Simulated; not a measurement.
# SbCl6, r2SCAN: a self-consistent calculation at fixed positions

Program: an electronic-structure code (development build), plane waves with its own PAW datasets. The system is an isolated atom, molecule or cluster in a periodic box.

## Input

Lengths are in Å, energies in eV and positions fractional. Keys for the starting density, mixing and convergence are left out.

```yaml
crystal:
  lattice:
    - [13.437539, 0.0, 0.0]
    - [0.0, 13.437539, 0.0]
    - [0.0, 0.0, 13.437539]
  atoms:
    - { symbol: Sb, position: [0.5, 0.5, 0.5] }
    - { symbol: Cl, position: [0.663358959, 0.5, 0.5] }
    - { symbol: Cl, position: [0.5, 0.663358959, 0.5] }
    - { symbol: Cl, position: [0.336641041, 0.5, 0.5] }
    - { symbol: Cl, position: [0.5, 0.336641041, 0.5] }
    - { symbol: Cl, position: [0.5, 0.5, 0.663358959] }
    - { symbol: Cl, position: [0.5, 0.5, 0.336641041] }
kpoints:
  mp_grid: { grid: [1, 1, 1], shift: [0.0, 0.0, 0.0] }
magnetization:
  spin_polarized: true
scf:
  occupations: { method: gaussian, width: 0.0494 }
hamiltonian:
  pseudopotentials: { kind: paw }
  xc: r2scan
basis:
  ecutwfc: 500
```

## Result

- Free energy: -13002.3477 eV per cell, -1857.4782 eV per atom (its zero depends on the PAW datasets)
- Energy extrapolated to zero smearing: -13002.3287 eV per cell
- Valence electrons: 57
- k-points at the start of the run: 1
- Spin: collinear
- Total spin moment of the cell: about 1.0 μB

Electrons near each atom are the smooth valence density's integral over a sphere (radii in Å: Sb 1.40, Cl 1.28). The spheres may overlap, only waves up to 11 Å⁻¹ are summed, and the values aren't ionic charges. The spin moments are the program's own, from other spheres that don't overlap.

| Atom | Electrons | Spin moment, μB |
|---|---|---|
| Sb 1 | 14.12 | -0.01 |
| Cl 2 | 6.31 | 0.12 |
| Cl 3 | 6.31 | 0.12 |
| Cl 4 | 6.31 | 0.12 |
| Cl 5 | 6.31 | 0.12 |
| Cl 6 | 6.31 | 0.12 |
| Cl 7 | 6.31 | 0.12 |

Long-wave Fourier components of the smooth valence density, as its integral over the cell times exp(-iG·r), in electrons:

| h k l | d, Å | Re | Im |
|---|---|---|---|
| 0 0 1 | 13.438 | -48.4 | 0.00 |
| 0 1 0 | 13.438 | -48.4 | 0.00 |
| 1 0 0 | 13.438 | -48.4 | 0.00 |
| 0 1 1 | 9.502 | 40.5 | 0.00 |
| 0 1 -1 | 9.502 | 40.5 | 0.00 |
| 1 0 1 | 9.502 | 40.5 | 0.00 |
| 1 0 -1 | 9.502 | 40.5 | 0.00 |
| 1 1 0 | 9.502 | 40.5 | 0.00 |
| 1 -1 0 | 9.502 | 40.5 | 0.00 |
| 1 1 1 | 7.758 | -33.0 | 0.00 |
| 1 1 -1 | 7.758 | -33.0 | 0.00 |
| 1 -1 1 | 7.758 | -33.0 | 0.00 |
| 1 -1 -1 | 7.758 | -33.0 | 0.00 |
| 0 0 2 | 6.719 | 31.6 | 0.00 |

This state isn't known to be the ground state.
